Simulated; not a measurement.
# Br4Ge2, a composed functional: a self-consistent calculation at fixed positions

Program: an electronic-structure code (development build), plane waves with its own PAW datasets. The cell is a known structure type with other elements put in, then strained and with its atoms displaced. It was generated, and needn't be a real material.

## Input

Lengths are in Å, energies in eV and positions fractional. Keys for the starting density, mixing and convergence are left out.

```yaml
crystal:
  lattice:
    - [-0.007936, -0.071, 5.827054]
    - [5.848745, 0.062461, -0.007973]
    - [2.986691, 5.445667, -2.984152]
  atoms:
    - { symbol: Br, position: [0.119397, 0.098916, 0.237889] }
    - { symbol: Br, position: [0.885358, 0.898136, 0.766539] }
    - { symbol: Br, position: [0.393639, 0.332324, 0.78969] }
    - { symbol: Br, position: [0.608601, 0.661216, 0.23247] }
    - { symbol: Ge, position: [0.269145, 0.006273, 0.004895] }
    - { symbol: Ge, position: [0.744854, 0.992631, 0.004095] }
kpoints:
  mp_grid: { grid: [4, 4, 4], shift: [0.0, 0.0, 0.0] }
magnetization:
  spin_polarized: false
scf:
  occupations: { method: fermi_dirac }
  lower_state_search: "off"
hamiltonian:
  pseudopotentials: { kind: paw }
  xc: { exchange: r2scan, correlation: pbe }
basis:
  ecutwfc: 500
```

## Result

- Free energy: -19770.3134 eV per cell, -3295.0522 eV per atom (its zero depends on the PAW datasets)
- Energy extrapolated to zero smearing: -19770.3104 eV per cell
- Valence electrons: 56
- k-points at the start of the run: 36
- Spin: not polarised

Electrons near each atom are the smooth valence density's integral over a sphere (radii in Å: Br 1.40, Ge 1.40). The spheres may overlap, only waves up to 11 Å⁻¹ are summed, and the values aren't ionic charges.

| Atom | Electrons |
|---|---|
| Br 1 | 6.28 |
| Br 2 | 6.26 |
| Br 3 | 6.43 |
| Br 4 | 6.38 |
| Ge 5 | 13.53 |
| Ge 6 | 13.41 |

Long-wave Fourier components of the smooth valence density, as its integral over the cell times exp(-iG·r), in electrons:

| h k l | d, Å | Re | Im |
|---|---|---|---|
| 0 0 1 | 5.377 | 27.0 | -0.82 |
| 0 1 1 | 5.184 | 26.2 | -0.92 |
| 1 0 -1 | 5.176 | -1.83 | -0.49 |
| 0 1 0 | 5.092 | 26.9 | 0.08 |
| 1 0 0 | 5.071 | -2.08 | 0.04 |
| 1 -1 -1 | 4.132 | -0.53 | -0.08 |
| 1 1 0 | 4.122 | -2.04 | 0.06 |
| 1 -1 -2 | 3.329 | -13.9 | -0.81 |
| 1 1 -1 | 3.275 | 10.6 | 0.61 |
| 1 1 1 | 3.268 | -15.4 | 0.65 |
| 1 -1 0 | 3.226 | 12.0 | -0.28 |
| 1 0 -2 | 3.087 | -2.04 | 0.32 |
| 0 1 2 | 3.086 | 18.8 | -1.49 |
| 0 1 -1 | 3.027 | 17.8 | 0.20 |

This state isn't known to be the ground state.
